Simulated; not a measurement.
# I2S4La2, a composed functional: a self-consistent calculation at fixed positions

Program: an electronic-structure code (development build), plane waves with its own PAW datasets. The cell is disordered. It was generated, and needn't be a real material.

## Input

Lengths are in Å, energies in eV and positions fractional. Keys for the starting density, mixing and convergence are left out.

```yaml
crystal:
  lattice:
    - [5.652501, -1.881318, 1.558303]
    - [-0.239541, 7.157517, 1.869539]
    - [0.103261, -0.472055, 6.317776]
  atoms:
    - { symbol: I, position: [0.780282, 0.40545, 0.687283] }
    - { symbol: I, position: [0.527155, 0.000193, 0.039953] }
    - { symbol: S, position: [0.091222, 0.274712, 0.89651] }
    - { symbol: S, position: [0.757327, 0.286923, 0.281461] }
    - { symbol: S, position: [0.990913, 0.623206, 0.956768] }
    - { symbol: S, position: [0.313597, 0.062429, 0.564422] }
    - { symbol: La, position: [0.899043, 0.880111, 0.343506] }
    - { symbol: La, position: [0.334311, 0.481977, 0.239783] }
kpoints:
  mp_grid: { grid: [3, 3, 3], shift: [0.0, 0.0, 0.5] }
magnetization:
  spin_polarized: false
scf:
  occupations: { method: fermi_dirac }
  lower_state_search: "off"
hamiltonian:
  pseudopotentials: { kind: paw }
  xc:
    exchange: { pbe: { weight: 1.0, kappa: 0.676, mu: 0.1909 } }
    correlation: lda
basis:
  ecutwfc: 420
```

## Result

- Free energy: -31307.8650 eV per cell, -3913.4831 eV per atom (its zero depends on the PAW datasets)
- Energy extrapolated to zero smearing: -31307.7656 eV per cell
- Valence electrons: 80
- k-points at the start of the run: 14
- Spin: not polarised

Electrons near each atom are the smooth valence density's integral over a sphere (radii in Å: I 1.40, S 1.32, La 1.40). The spheres may overlap, only waves up to 11 Å⁻¹ are summed, and the values aren't ionic charges.

| Atom | Electrons |
|---|---|
| I 1 | 15.09 |
| I 2 | 15.12 |
| S 3 | 5.12 |
| S 4 | 5.12 |
| S 5 | 5.10 |
| S 6 | 5.06 |
| La 7 | 8.04 |
| La 8 | 8.04 |

Long-wave Fourier components of the smooth valence density, as its integral over the cell times exp(-iG·r), in electrons:

| h k l | d, Å | Re | Im |
|---|---|---|---|
| 0 1 0 | 6.867 | -0.42 | -12.1 |
| 0 0 1 | 5.828 | 7.95 | -3.15 |
| 1 0 0 | 5.557 | -1.87 | 12.2 |
| 1 -1 0 | 5.260 | -17.9 | -7.40 |
| 0 1 1 | 5.209 | 16.0 | -7.71 |
| 1 0 1 | 5.005 | -15.6 | 2.80 |
| 1 -1 1 | 4.171 | 0.30 | 0.56 |
| 0 1 -1 | 3.939 | -0.39 | 11.4 |
| 1 1 1 | 3.930 | 4.85 | 4.01 |
| 1 1 0 | 3.752 | -8.28 | -2.53 |
| 1 -1 -1 | 3.684 | -22.6 | 18.1 |
| 1 -2 0 | 3.485 | -1.21 | -4.85 |
| 1 0 -1 | 3.456 | -1.50 | -9.18 |
| 0 2 0 | 3.433 | 17.0 | 13.3 |

This state isn't known to be the ground state.
